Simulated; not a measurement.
# Tl4Se4, r2SCAN: a self-consistent calculation at fixed positions

Program: an electronic-structure code (development build), plane waves with its own PAW datasets. The cell is strained, with displaced atoms. It was generated, and needn't be a real material.

## Input

Lengths are in Å, energies in eV and positions fractional. Keys for the starting density, mixing and convergence are left out.

```yaml
crystal:
  lattice:
    - [-3.949275, 4.003359, 3.413895]
    - [3.903248, -4.0121, 3.371176]
    - [3.910635, 3.973461, -3.423909]
  atoms:
    - { symbol: Tl, position: [0.258137, 0.260131, 0.018707] }
    - { symbol: Tl, position: [0.750534, 0.744895, 0.989669] }
    - { symbol: Tl, position: [0.745594, 0.242073, 0.509665] }
    - { symbol: Tl, position: [0.23252, 0.73869, 0.497771] }
    - { symbol: Se, position: [0.666207, 0.179543, 0.864443] }
    - { symbol: Se, position: [0.178588, 0.320318, 0.503861] }
    - { symbol: Se, position: [0.331524, 0.81989, 0.134766] }
    - { symbol: Se, position: [0.806992, 0.67346, 0.483186] }
kpoints:
  mp_grid: { grid: [4, 4, 3], shift: [0.5, 0.0, 0.0] }
magnetization:
  spin_polarized: false
scf:
  occupations: { method: fermi_dirac, width: 0.0127 }
  lower_state_search: "off"
hamiltonian:
  pseudopotentials: { kind: paw }
  xc: r2scan
basis:
  ecutwfc: 500
```

## Result

- Free energy: -67749.4996 eV per cell, -8468.6875 eV per atom (its zero depends on the PAW datasets)
- Energy extrapolated to zero smearing: -67749.4996 eV per cell
- Valence electrons: 116
- k-points at the start of the run: 24
- Spin: not polarised

Electrons near each atom are the smooth valence density's integral over a sphere (radii in Å: Tl 1.40, Se 1.40). The spheres may overlap, only waves up to 11 Å⁻¹ are summed, and the values aren't ionic charges.

| Atom | Electrons |
|---|---|
| Tl 1 | 11.18 |
| Tl 2 | 11.17 |
| Tl 3 | 11.37 |
| Tl 4 | 11.36 |
| Se 5 | 15.01 |
| Se 6 | 15.02 |
| Se 7 | 15.01 |
| Se 8 | 15.01 |

Long-wave Fourier components of the smooth valence density, as the integral over the cell of the density times exp(-iG·r), in electrons:

| h k l | d, Å | Re | Im |
|---|---|---|---|
| 1 -1 0 | 5.609 | -9.78 | -0.09 |
| 0 0 1 | 5.554 | -9.50 | -1.16 |
| 0 1 -1 | 5.175 | 0.04 | -0.25 |
| 1 0 0 | 5.161 | -2.53 | 0.46 |
| 1 0 -1 | 5.157 | -2.23 | -0.03 |
| 0 1 0 | 5.089 | -1.67 | -0.21 |
| 1 -1 1 | 3.988 | 2.32 | -2.19 |
| 1 -1 -1 | 3.906 | 1.59 | 0.96 |
| 1 1 -1 | 3.392 | 16.1 | -1.38 |
| 2 -1 0 | 3.162 | 33.2 | 1.62 |
| 1 -2 1 | 3.152 | 33.1 | 1.01 |
| 0 1 -2 | 3.148 | -25.9 | 0.70 |
| 2 -1 -1 | 3.140 | -25.6 | -0.69 |
| 1 0 1 | 3.126 | -32.1 | -0.83 |

This state isn't known to be the ground state.
